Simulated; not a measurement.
# ScAs3, PBE: a self-consistent calculation at fixed positions

Program: an electronic-structure code (development build), plane waves with its own PAW datasets. The cell is a known structure type with other elements put in, at an estimated volume. It was generated, and needn't be a real material.

## Input

Lengths are in Å, energies in eV and positions fractional. Keys for the starting density, mixing and convergence are left out.

```yaml
crystal:
  lattice:
    - [4.300314, 0.0, 0.0]
    - [0.0, 4.300314, 0.0]
    - [0.0, 0.0, 4.300314]
  atoms:
    - { symbol: Sc, position: [0.0, 0.0, 0.0] }
    - { symbol: As, position: [0.0, 0.5, 0.5] }
    - { symbol: As, position: [0.5, 0.0, 0.5] }
    - { symbol: As, position: [0.5, 0.5, 0.0] }
kpoints:
  mp_grid: { grid: [4, 4, 4], shift: [0.5, 0.5, 0.5] }
magnetization:
  spin_polarized: false
scf:
  occupations: { method: fermi_dirac }
  lower_state_search: "off"
hamiltonian:
  pseudopotentials: { kind: paw }
  xc: pbe
basis:
  ecutwfc: 420
```

## Result

- Free energy: -16705.5892 eV per cell, -4176.3973 eV per atom (its zero depends on the PAW datasets)
- Energy extrapolated to zero smearing: -16705.5853 eV per cell
- Valence electrons: 56
- k-points at the start of the run: 4
- Spin: not polarised

Electrons near each atom are the smooth valence density's integral over a sphere (radii in Å: Sc 1.40, As 1.40). The spheres may overlap, only waves up to 11 Å⁻¹ are summed, and the values aren't ionic charges.

| Atom | Electrons |
|---|---|
| Sc 1 | 9.42 |
| As 2 | 13.89 |
| As 3 | 13.89 |
| As 4 | 13.89 |

Long-wave Fourier components of the smooth valence density, as its integral over the cell times exp(-iG·r), in electrons:

| h k l | d, Å | Re | Im |
|---|---|---|---|
| 0 0 1 | 4.300 | -4.03 | 0.00 |
| 0 1 0 | 4.300 | -4.03 | 0.00 |
| 1 0 0 | 4.300 | -4.03 | 0.00 |
| 0 1 1 | 3.041 | -3.84 | 0.00 |
| 0 1 -1 | 3.041 | -3.84 | 0.00 |
| 1 0 1 | 3.041 | -3.84 | 0.00 |
| 1 0 -1 | 3.041 | -3.84 | 0.00 |
| 1 1 0 | 3.041 | -3.84 | 0.00 |
| 1 -1 0 | 3.041 | -3.84 | 0.00 |
| 1 1 1 | 2.483 | 31.4 | 0.00 |
| 1 1 -1 | 2.483 | 31.4 | 0.00 |
| 1 -1 1 | 2.483 | 31.4 | 0.00 |
| 1 -1 -1 | 2.483 | 31.4 | 0.00 |
| 0 0 2 | 2.150 | 27.4 | 0.00 |

This state isn't known to be the ground state.
